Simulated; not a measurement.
# ReP6Rb2C, a composed functional: a self-consistent calculation at fixed positions

Program: an electronic-structure code (development build), plane waves with its own PAW datasets. The cell is a crystal's, with a point defect. It was generated, and needn't be a real material.

## Input

Lengths are in Å, energies in eV and positions fractional. Keys for the starting density, mixing and convergence are left out.

```yaml
crystal:
  lattice:
    - [3.291538, 5.706916, -0.029973]
    - [-3.348932, 5.740053, -0.054039]
    - [0.018946, -0.038185, 5.16302]
  atoms:
    - { symbol: Re, position: [0.001533, 0.015287, 0.000441] }
    - { symbol: P, position: [0.318211, 0.852526, 0.212484] }
    - { symbol: P, position: [0.831994, 0.306718, 0.239607] }
    - { symbol: P, position: [0.839985, 0.851216, 0.20833] }
    - { symbol: P, position: [0.152274, 0.162447, 0.729955] }
    - { symbol: P, position: [0.150371, 0.70888, 0.79837] }
    - { symbol: P, position: [0.675119, 0.166441, 0.783405] }
    - { symbol: Rb, position: [0.327615, 0.3322, 0.286556] }
    - { symbol: Rb, position: [0.661221, 0.658331, 0.697997] }
    - { symbol: C, position: [0.114625, 0.896169, 0.456305] }
kpoints:
  mp_grid: { grid: [3, 3, 4], shift: [0.0, 0.0, 0.0] }
magnetization:
  spin_polarized: false
scf:
  occupations: { method: fermi_dirac }
  lower_state_search: "off"
hamiltonian:
  pseudopotentials: { kind: paw }
  xc:
    exchange: { pbe: { weight: 1.0, kappa: 0.788, mu: 0.1625 } }
    correlation: lyp
basis:
  ecutwfc: 420
```

## Result

- Free energy: -21949.6956 eV per cell, -2194.9696 eV per atom (its zero depends on the PAW datasets)
- Energy extrapolated to zero smearing: -21949.6040 eV per cell
- Valence electrons: 67
- k-points at the start of the run: 19
- Spin: not polarised

Electrons near each atom are the smooth valence density's integral over a sphere (radii in Å: Re 1.40, P 1.39, Rb 1.40, C 1.06). The spheres may overlap, only waves up to 11 Å⁻¹ are summed, and the values aren't ionic charges.

| Atom | Electrons |
|---|---|
| Re 1 | 15.40 |
| P 2 | 5.29 |
| P 3 | 4.77 |
| P 4 | 4.63 |
| P 5 | 4.54 |
| P 6 | 5.03 |
| P 7 | 4.56 |
| Rb 8 | 7.54 |
| Rb 9 | 7.54 |
| C 10 | 3.73 |

Long-wave Fourier components of the smooth valence density, as its integral over the cell times exp(-iG·r), in electrons:

| h k l | d, Å | Re | Im |
|---|---|---|---|
| 0 1 0 | 5.768 | 14.0 | 0.24 |
| 1 1 0 | 5.723 | 15.0 | -2.06 |
| 1 0 0 | 5.719 | 13.1 | -2.31 |
| 0 0 1 | 5.162 | 8.48 | -1.12 |
| 0 1 -1 | 3.873 | 15.0 | -0.62 |
| 1 1 -1 | 3.862 | 4.75 | 1.10 |
| 1 0 -1 | 3.834 | 15.4 | 2.18 |
| 1 0 1 | 3.830 | 4.58 | 0.95 |
| 0 1 1 | 3.821 | 5.60 | -2.47 |
| 1 1 1 | 3.806 | 15.2 | 0.79 |
| 1 2 0 | 3.322 | 16.6 | 0.43 |
| 1 -1 0 | 3.320 | 14.9 | -2.12 |
| 2 1 0 | 3.294 | 16.0 | -1.63 |
| 0 2 0 | 2.884 | -0.20 | 0.91 |

This state isn't known to be the ground state.
